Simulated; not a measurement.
# K2NaAlF6, PBE: a self-consistent calculation at fixed positions

Program: an electronic-structure code (development build), plane waves with its own PAW datasets. The cell is strained, with displaced atoms. It was generated, and needn't be a real material.

## Input

Lengths are in Å, energies in eV and positions fractional. Keys for the starting density, mixing and convergence are left out.

```yaml
crystal:
  lattice:
    - [0.010355, 3.896418, 4.088192]
    - [4.094559, -0.147949, 4.246497]
    - [3.96921, 3.929373, -0.0226]
  atoms:
    - { symbol: K, position: [0.27003, 0.232188, 0.200348] }
    - { symbol: K, position: [0.724631, 0.794432, 0.76034] }
    - { symbol: Na, position: [0.517772, 0.49368, 0.534518] }
    - { symbol: Al, position: [0.035569, 0.996062, 0.002764] }
    - { symbol: F, position: [0.767838, 0.221877, 0.249397] }
    - { symbol: F, position: [0.26981, 0.762849, 0.173278] }
    - { symbol: F, position: [0.224486, 0.813228, 0.787578] }
    - { symbol: F, position: [0.773181, 0.221737, 0.767435] }
    - { symbol: F, position: [0.263563, 0.229808, 0.727253] }
    - { symbol: F, position: [0.781017, 0.734378, 0.24954] }
kpoints:
  mp_grid: { grid: [4, 4, 4], shift: [0.0, 0.5, 0.5] }
magnetization:
  spin_polarized: false
scf:
  occupations: { method: fermi_dirac }
  lower_state_search: "off"
hamiltonian:
  pseudopotentials: { kind: paw }
  xc: pbe
basis:
  ecutwfc: 420
```

## Result

- Free energy: -9962.6541 eV per cell, -996.2654 eV per atom (its zero depends on the PAW datasets)
- Energy extrapolated to zero smearing: -9962.6541 eV per cell
- Valence electrons: 72
- k-points at the start of the run: 32
- Spin: not polarised

Electrons near each atom are the smooth valence density's integral over a sphere (radii in Å: K 1.40, Na 1.40, Al 1.40, F 0.96). The spheres may overlap, only waves up to 11 Å⁻¹ are summed, and the values aren't ionic charges.

| Atom | Electrons |
|---|---|
| K 1 | 7.85 |
| K 2 | 7.88 |
| Na 3 | 8.75 |
| Al 4 | 4.96 |
| F 5 | 6.73 |
| F 6 | 6.83 |
| F 7 | 6.86 |
| F 8 | 6.75 |
| F 9 | 6.74 |
| F 10 | 6.71 |

Long-wave Fourier components of the smooth valence density, as the integral over the cell of the density times exp(-iG·r), in electrons:

| h k l | d, Å | Re | Im |
|---|---|---|---|
| 0 1 0 | 4.855 | 1.80 | -0.80 |
| 0 0 1 | 4.660 | 0.59 | 2.41 |
| 1 1 1 | 4.624 | -1.91 | 1.41 |
| 1 0 0 | 4.615 | -5.73 | 0.56 |
| 1 1 0 | 4.174 | 7.92 | -1.71 |
| 0 1 1 | 4.024 | 9.65 | 6.02 |
| 1 0 1 | 3.983 | 8.38 | -6.94 |
| 0 1 -1 | 2.946 | 6.47 | 0.65 |
| 1 2 1 | 2.945 | 7.06 | 0.85 |
| 1 -1 0 | 2.871 | 6.04 | -2.30 |
| 1 0 -1 | 2.852 | 4.83 | -2.85 |
| 2 1 1 | 2.821 | 5.18 | -2.53 |
| 1 1 2 | 2.792 | 6.28 | -0.02 |
| 1 2 0 | 2.559 | -2.28 | -0.48 |

This state isn't known to be the ground state.
